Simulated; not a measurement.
# Te4Cu2Al2Ge, PBE: a self-consistent calculation at fixed positions

Program: an electronic-structure code (development build), plane waves with its own PAW datasets. The cell is a crystal's, with a point defect. It was generated, and needn't be a real material.

## Input

Lengths are in Å, energies in eV and positions fractional. Keys for the starting density, mixing and convergence are left out.

```yaml
crystal:
  lattice:
    - [0.105433, 5.824407, 0.113439]
    - [6.028246, 0.105433, -0.161207]
    - [3.22605, 2.852886, -5.904459]
  atoms:
    - { symbol: Te, position: [0.392853, 0.358404, 0.770583] }
    - { symbol: Te, position: [0.630752, 0.149262, 0.216021] }
    - { symbol: Te, position: [0.850179, 0.883721, 0.769935] }
    - { symbol: Te, position: [0.134786, 0.639237, 0.233856] }
    - { symbol: Cu, position: [0.00515, 0.015399, 0.002542] }
    - { symbol: Cu, position: [0.766687, 0.216249, 0.520419] }
    - { symbol: Al, position: [0.516952, 0.498682, 0.003266] }
    - { symbol: Al, position: [0.210437, 0.733138, 0.518314] }
    - { symbol: Ge, position: [0.45397, 0.869036, 0.822411] }
kpoints:
  mp_grid: { grid: [4, 4, 3], shift: [0.5, 0.5, 0.0] }
magnetization:
  spin_polarized: false
scf:
  occupations: { method: fermi_dirac, width: 0.015 }
  lower_state_search: "off"
hamiltonian:
  pseudopotentials: { kind: paw }
  xc: pbe
basis:
  ecutwfc: 420
```

## Result

- Free energy: -46533.6339 eV per cell, -5170.4038 eV per atom (its zero depends on the PAW datasets)
- Energy extrapolated to zero smearing: -46533.6320 eV per cell
- Valence electrons: 122
- k-points at the start of the run: 24
- Spin: not polarised

Electrons near each atom are the smooth valence density's integral over a sphere (radii in Å: Te 1.40, Cu 1.40, Al 1.40, Ge 1.40). The spheres may overlap, only waves up to 11 Å⁻¹ are summed, and the values aren't ionic charges.

| Atom | Electrons |
|---|---|
| Te 1 | 14.32 |
| Te 2 | 14.39 |
| Te 3 | 14.74 |
| Te 4 | 14.39 |
| Cu 5 | 18.79 |
| Cu 6 | 18.92 |
| Al 7 | 3.11 |
| Al 8 | 2.05 |
| Ge 9 | 13.82 |

Long-wave Fourier components of the smooth valence density, as its integral over the cell times exp(-iG·r), in electrons:

| h k l | d, Å | Re | Im |
|---|---|---|---|
| 0 0 1 | 5.871 | 13.4 | 13.5 |
| 0 1 1 | 5.479 | 11.6 | 25.9 |
| 1 0 0 | 5.298 | 3.20 | 13.8 |
| 0 1 0 | 5.240 | 28.0 | -9.91 |
| 1 0 1 | 5.132 | 5.22 | -28.7 |
| 1 1 1 | 4.263 | 7.08 | -9.86 |
| 1 -1 0 | 4.108 | -9.34 | 9.83 |
| 1 -1 -1 | 3.474 | 33.9 | -32.6 |
| 1 1 2 | 3.465 | 41.1 | -44.0 |
| 1 1 0 | 3.434 | 30.1 | 32.0 |
| 0 1 2 | 3.366 | 1.71 | -15.8 |
| 1 0 -1 | 3.309 | 8.66 | -4.22 |
| 1 -1 1 | 3.266 | 19.5 | 27.6 |
| 0 1 -1 | 3.202 | 19.0 | 6.65 |

This state isn't known to be the ground state.
